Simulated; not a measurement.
# ZrCaH2O7, r2SCAN: a self-consistent calculation at fixed positions

Program: an electronic-structure code (development build), plane waves with its own PAW datasets. The cell is a known structure type with other elements put in, at an estimated volume. It was generated, and needn't be a real material.

## Input

Lengths are in Å, energies in eV and positions fractional. Keys for the starting density, mixing and convergence are left out.

```yaml
crystal:
  lattice:
    - [3.230192, 4.082053, 0.0]
    - [3.230192, -4.082053, 0.0]
    - [0.895195, 0.0, -4.326533]
  atoms:
    - { symbol: Zr, position: [0.314, 0.686, 0.5] }
    - { symbol: Ca, position: [0.7063, 0.2937, 0.5] }
    - { symbol: H, position: [0.2043, 0.2203, 0.0813] }
    - { symbol: H, position: [0.7797, 0.7957, 0.9187] }
    - { symbol: O, position: [0.9387, 0.0613, 0.0] }
    - { symbol: O, position: [0.3734, 0.3734, 0.7804] }
    - { symbol: O, position: [0.6266, 0.6266, 0.2196] }
    - { symbol: O, position: [0.3434, 0.0336, 0.2595] }
    - { symbol: O, position: [0.9664, 0.6566, 0.7405] }
    - { symbol: O, position: [0.1179, 0.4101, 0.2897] }
    - { symbol: O, position: [0.5899, 0.8821, 0.7103] }
kpoints:
  mp_grid: { grid: [4, 4, 4], shift: [0.5, 0.5, 0.0] }
magnetization:
  spin_polarized: false
scf:
  occupations: { method: methfessel_paxton, width: 0.0245 }
  lower_state_search: "off"
hamiltonian:
  pseudopotentials: { kind: paw }
  xc: r2scan
basis:
  ecutwfc: 500
```

## Result

- Free energy: -10016.3846 eV per cell, -910.5804 eV per atom (its zero depends on the PAW datasets)
- Energy extrapolated to zero smearing: -10016.3842 eV per cell
- Valence electrons: 66
- k-points at the start of the run: 22
- Spin: not polarised

Electrons near each atom are the smooth valence density's integral over a sphere (radii in Å: Zr 1.40, Ca 1.40, H 0.66, O 0.95). The spheres may overlap, only waves up to 11 Å⁻¹ are summed, and the values aren't ionic charges.

| Atom | Electrons |
|---|---|
| Zr 1 | 11.15 |
| Ca 2 | 8.89 |
| H 3 | 0.48 |
| H 4 | 0.48 |
| O 5 | 5.27 |
| O 6 | 5.55 |
| O 7 | 5.55 |
| O 8 | 5.55 |
| O 9 | 5.55 |
| O 10 | 5.59 |
| O 11 | 5.59 |

Long-wave Fourier components of the smooth valence density, as its integral over the cell times exp(-iG·r), in electrons:

| h k l | d, Å | Re | Im |
|---|---|---|---|
| 0 1 0 | 5.001 | -6.11 | 2.80 |
| 1 0 0 | 5.001 | -6.11 | -2.80 |
| 0 0 1 | 4.327 | -10.3 | 0.00 |
| 1 -1 0 | 4.082 | -2.69 | 5.89 |
| 0 1 1 | 3.567 | 3.35 | -2.29 |
| 1 0 1 | 3.567 | 3.35 | 2.29 |
| 1 1 0 | 3.163 | -0.03 | 0.00 |
| 0 1 -1 | 3.040 | 11.0 | -1.99 |
| 1 0 -1 | 3.040 | 11.0 | 1.99 |
| 1 -1 1 | 2.969 | 15.1 | 0.17 |
| 1 -1 -1 | 2.969 | 15.1 | 0.17 |
| 1 1 1 | 2.843 | -18.1 | 0.00 |
| 0 2 0 | 2.500 | -1.32 | -1.20 |
| 2 0 0 | 2.500 | -1.32 | 1.20 |

This state isn't known to be the ground state.
